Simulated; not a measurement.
# Bi2Ti2I2S4, RPBE: a self-consistent calculation at fixed positions

Program: an electronic-structure code (development build), plane waves with its own PAW datasets. The cell is a known structure type with other elements put in, at an estimated volume. It was generated, and needn't be a real material.

## Input

Lengths are in Å, energies in eV and positions fractional. Keys for the starting density, mixing and convergence are left out.

```yaml
crystal:
  lattice:
    - [0.0, 3.99151815, 0.0]
    - [6.45537546, -1.99575957, 0.0]
    - [0.17805669, 0.0, -9.53341208]
  atoms:
    - { symbol: Bi, position: [0.28313, 0.56626, 0.30409] }
    - { symbol: Bi, position: [0.71687, 0.43374, 0.69591] }
    - { symbol: Ti, position: [0.0, 0.0, 0.5] }
    - { symbol: Ti, position: [0.0, 0.0, 0.0] }
    - { symbol: I, position: [0.63792, 0.27584, 0.0724] }
    - { symbol: I, position: [0.36208, 0.72416, 0.9276] }
    - { symbol: S, position: [0.9196, 0.8392, 0.2559] }
    - { symbol: S, position: [0.0804, 0.1608, 0.7441] }
    - { symbol: S, position: [0.3567, 0.7134, 0.5534] }
    - { symbol: S, position: [0.6433, 0.2866, 0.4466] }
kpoints:
  mp_grid: { grid: [5, 3, 2], shift: [0.0, 0.5, 0.0] }
magnetization:
  spin_polarized: false
scf:
  occupations: { method: fermi_dirac, width: 0.1132 }
  lower_state_search: "off"
hamiltonian:
  pseudopotentials: { kind: paw }
  xc: rpbe
basis:
  ecutwfc: 420
```

## Result

- Free energy: -48503.2026 eV per cell, -4850.3203 eV per atom (its zero depends on the PAW datasets)
- Energy extrapolated to zero smearing: -48502.9198 eV per cell
- Valence electrons: 112
- k-points at the start of the run: 16
- Spin: not polarised

Electrons near each atom are the smooth valence density's integral over a sphere (radii in Å: Bi 1.40, Ti 1.40, I 1.40, S 1.32). The spheres may overlap, only waves up to 11 Å⁻¹ are summed, and the values aren't ionic charges.

| Atom | Electrons |
|---|---|
| Bi 1 | 12.70 |
| Bi 2 | 12.70 |
| Ti 3 | 10.57 |
| Ti 4 | 10.79 |
| I 5 | 15.18 |
| I 6 | 15.18 |
| S 7 | 5.36 |
| S 8 | 5.36 |
| S 9 | 5.33 |
| S 10 | 5.33 |

Long-wave Fourier components of the smooth valence density, as its integral over the cell times exp(-iG·r), in electrons:

| h k l | d, Å | Re | Im |
|---|---|---|---|
| 0 0 1 | 9.533 | 8.66 | 0.00 |
| 0 1 0 | 6.454 | -3.89 | 0.00 |
| 0 1 1 | 5.391 | 6.61 | 0.00 |
| 0 1 -1 | 5.299 | 3.32 | 0.00 |
| 0 0 2 | 4.767 | 16.4 | 0.00 |
| 0 1 2 | 3.869 | 3.48 | 0.00 |
| 1 -1 0 | 3.813 | -0.70 | 0.00 |
| 1 0 0 | 3.813 | -0.70 | 0.00 |
| 0 1 -2 | 3.801 | 42.9 | 0.00 |
| 1 0 1 | 3.547 | -12.6 | 0.00 |
| 1 -1 -1 | 3.547 | -12.6 | 0.00 |
| 1 0 -1 | 3.534 | -4.18 | 0.00 |
| 1 -1 1 | 3.534 | -4.18 | 0.00 |
| 0 2 0 | 3.227 | -1.64 | 0.00 |

This state isn't known to be the ground state.
